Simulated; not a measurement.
# HfFeRb2F6, PBE +U: a self-consistent calculation at fixed positions

Program: an electronic-structure code (development build), plane waves with its own PAW datasets. The cell is a known structure type with other elements put in, then strained and with its atoms displaced. It was generated, and needn't be a real material.

## Input

Lengths are in Å, energies in eV and positions fractional. Keys for the starting density, mixing and convergence are left out.

```yaml
crystal:
  lattice:
    - [-0.013768, 4.277914, 4.304692]
    - [4.337356, -0.001761, 4.292685]
    - [4.29904, 4.227591, 0.036555]
  atoms:
    - { symbol: Hf, position: [0.509197, 0.47968, 0.511429] }
    - { symbol: Fe, position: [0.996812, 0.998565, 0.022436], spin: 4.0 }
    - { symbol: Rb, position: [0.247077, 0.25905, 0.232327] }
    - { symbol: Rb, position: [0.769876, 0.746535, 0.719265] }
    - { symbol: F, position: [0.769628, 0.219865, 0.238698] }
    - { symbol: F, position: [0.225403, 0.78776, 0.221997] }
    - { symbol: F, position: [0.223043, 0.762128, 0.771702] }
    - { symbol: F, position: [0.758772, 0.238366, 0.782753] }
    - { symbol: F, position: [0.268746, 0.220933, 0.752857] }
    - { symbol: F, position: [0.77865, 0.755217, 0.244997] }
kpoints:
  mp_grid: { grid: [4, 4, 4], shift: [0.5, 0.0, 0.5] }
magnetization:
  spin_polarized: true
  magnetic_field: 5.25
scf:
  occupations: { method: fermi_dirac }
hamiltonian:
  pseudopotentials: { kind: paw }
  xc: pbe
  hubbard:
    projectors: all-electron-ortho-atomic
    sites: [{ species: Fe, l: d, u_eff: 3.9 }]
basis:
  ecutwfc: 420
```

## Result

- Free energy: -31591.5976 eV per cell, -3159.1598 eV per atom (its zero depends on the PAW datasets)
- Energy extrapolated to zero smearing: -31591.5206 eV per cell
- Valence electrons: 102
- k-points at the start of the run: 32
- Spin: collinear
- Total spin moment of the cell: about 2.1 μB

Electrons near each atom are the smooth valence density's integral over a sphere (radii in Å: Hf 1.40, Fe 1.40, Rb 1.40, F 0.96). The spheres may overlap, only waves up to 11 Å⁻¹ are summed, and the values aren't ionic charges. The spin moments are the program's own, from other spheres that don't overlap.

| Atom | Electrons | Spin moment, μB |
|---|---|---|
| Hf 1 | 23.97 | -0.58 |
| Fe 2 | 16.09 | 3.16 |
| Rb 3 | 7.48 | -0.01 |
| Rb 4 | 7.49 | -0.01 |
| F 5 | 6.75 | 0.02 |
| F 6 | 6.76 | 0.04 |
| F 7 | 6.70 | 0.01 |
| F 8 | 6.73 | 0.01 |
| F 9 | 6.73 | 0.01 |
| F 10 | 6.73 | 0.02 |

Eigenvalues of the Hubbard occupation matrices (spin up; spin down):

- Fe 2 3d: 0.99 0.99 1.00 1.00 1.00; 0.07 0.09 0.09 0.11 0.99

Long-wave Fourier components of the smooth valence density, as its integral over the cell times exp(-iG·r), in electrons:

| h k l | d, Å | Re | Im |
|---|---|---|---|
| 1 0 0 | 4.979 | -3.50 | 1.53 |
| 0 1 0 | 4.959 | -3.36 | -2.57 |
| 1 1 1 | 4.957 | -3.65 | -1.58 |
| 0 0 1 | 4.901 | -4.57 | -0.51 |
| 0 1 1 | 4.325 | 34.9 | -2.63 |
| 1 1 0 | 4.280 | 34.8 | 4.19 |
| 1 0 1 | 4.253 | 34.9 | -7.75 |
| 1 -1 0 | 3.051 | 26.7 | -6.96 |
| 1 2 1 | 3.051 | 26.8 | -1.04 |
| 2 1 1 | 3.034 | 26.9 | 1.25 |
| 1 0 -1 | 3.033 | 26.3 | 2.19 |
| 1 1 2 | 3.014 | 26.3 | -2.38 |
| 0 1 -1 | 3.000 | 26.2 | 4.70 |
| 0 2 1 | 2.612 | -4.97 | -4.31 |

This state isn't known to be the ground state.
